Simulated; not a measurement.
# Cl8Al4, PBE: a self-consistent calculation at fixed positions

Program: an electronic-structure code (development build), plane waves with its own PAW datasets. The cell is a known structure type with other elements put in, then strained and with its atoms displaced. It was generated, and needn't be a real material.

## Input

Lengths are in Å, energies in eV and positions fractional. Keys for the starting density, mixing and convergence are left out.

```yaml
crystal:
  lattice:
    - [7.342594, -0.030953, 0.008889]
    - [-0.036569, 8.576711, -0.038325]
    - [0.005053, -0.01844, 4.151618]
  atoms:
    - { symbol: Cl, position: [0.01835, 0.837387, 0.240334] }
    - { symbol: Cl, position: [0.973943, 0.157915, 0.749038] }
    - { symbol: Cl, position: [0.524391, 0.666647, 0.264326] }
    - { symbol: Cl, position: [0.464671, 0.346365, 0.733726] }
    - { symbol: Cl, position: [0.645861, 0.071239, 0.256803] }
    - { symbol: Cl, position: [0.362321, 0.926385, 0.753803] }
    - { symbol: Cl, position: [0.120668, 0.416357, 0.227223] }
    - { symbol: Cl, position: [0.842639, 0.565136, 0.762741] }
    - { symbol: Al, position: [0.241661, 0.073666, 0.250611] }
    - { symbol: Al, position: [0.763551, 0.9106, 0.758612] }
    - { symbol: Al, position: [0.749058, 0.428539, 0.235931] }
    - { symbol: Al, position: [0.256324, 0.581556, 0.738386] }
kpoints:
  mp_grid: { grid: [3, 2, 4], shift: [0.5, 0.5, 0.5] }
magnetization:
  spin_polarized: false
scf:
  occupations: { method: fermi_dirac }
  lower_state_search: "off"
hamiltonian:
  pseudopotentials: { kind: paw }
  xc: pbe
basis:
  ecutwfc: 420
```

## Result

- Free energy: -10793.4795 eV per cell, -899.4566 eV per atom (its zero depends on the PAW datasets)
- Energy extrapolated to zero smearing: -10793.3304 eV per cell
- Valence electrons: 68
- k-points at the start of the run: 12
- Spin: not polarised

Electrons near each atom are the smooth valence density's integral over a sphere (radii in Å: Cl 1.28, Al 1.40). The spheres may overlap, only waves up to 11 Å⁻¹ are summed, and the values aren't ionic charges.

| Atom | Electrons |
|---|---|
| Cl 1 | 6.17 |
| Cl 2 | 6.17 |
| Cl 3 | 6.17 |
| Cl 4 | 6.17 |
| Cl 5 | 6.17 |
| Cl 6 | 6.19 |
| Cl 7 | 6.18 |
| Cl 8 | 6.23 |
| Al 9 | 1.56 |
| Al 10 | 1.56 |
| Al 11 | 1.63 |
| Al 12 | 1.58 |

Long-wave Fourier components of the smooth valence density, as its integral over the cell times exp(-iG·r), in electrons:

| h k l | d, Å | Re | Im |
|---|---|---|---|
| 0 1 0 | 8.576 | 0.03 | 0.12 |
| 1 0 0 | 7.342 | 0.39 | 0.96 |
| 1 -1 0 | 5.601 | -0.01 | 0.77 |
| 1 1 0 | 5.554 | -1.00 | -1.57 |
| 0 2 0 | 4.288 | 5.89 | 0.99 |
| 0 0 1 | 4.152 | 0.40 | 0.11 |
| 0 1 -1 | 3.750 | -5.98 | 0.73 |
| 0 1 1 | 3.724 | 5.26 | -0.31 |
| 1 -2 0 | 3.717 | -10.9 | 0.57 |
| 1 2 0 | 3.689 | 10.5 | 1.63 |
| 2 0 0 | 3.671 | 10.3 | 0.76 |
| 1 0 1 | 3.618 | 2.38 | -1.06 |
| 1 0 -1 | 3.610 | 1.14 | 0.68 |
| 2 -1 0 | 3.385 | 2.49 | 0.24 |

This state isn't known to be the ground state.
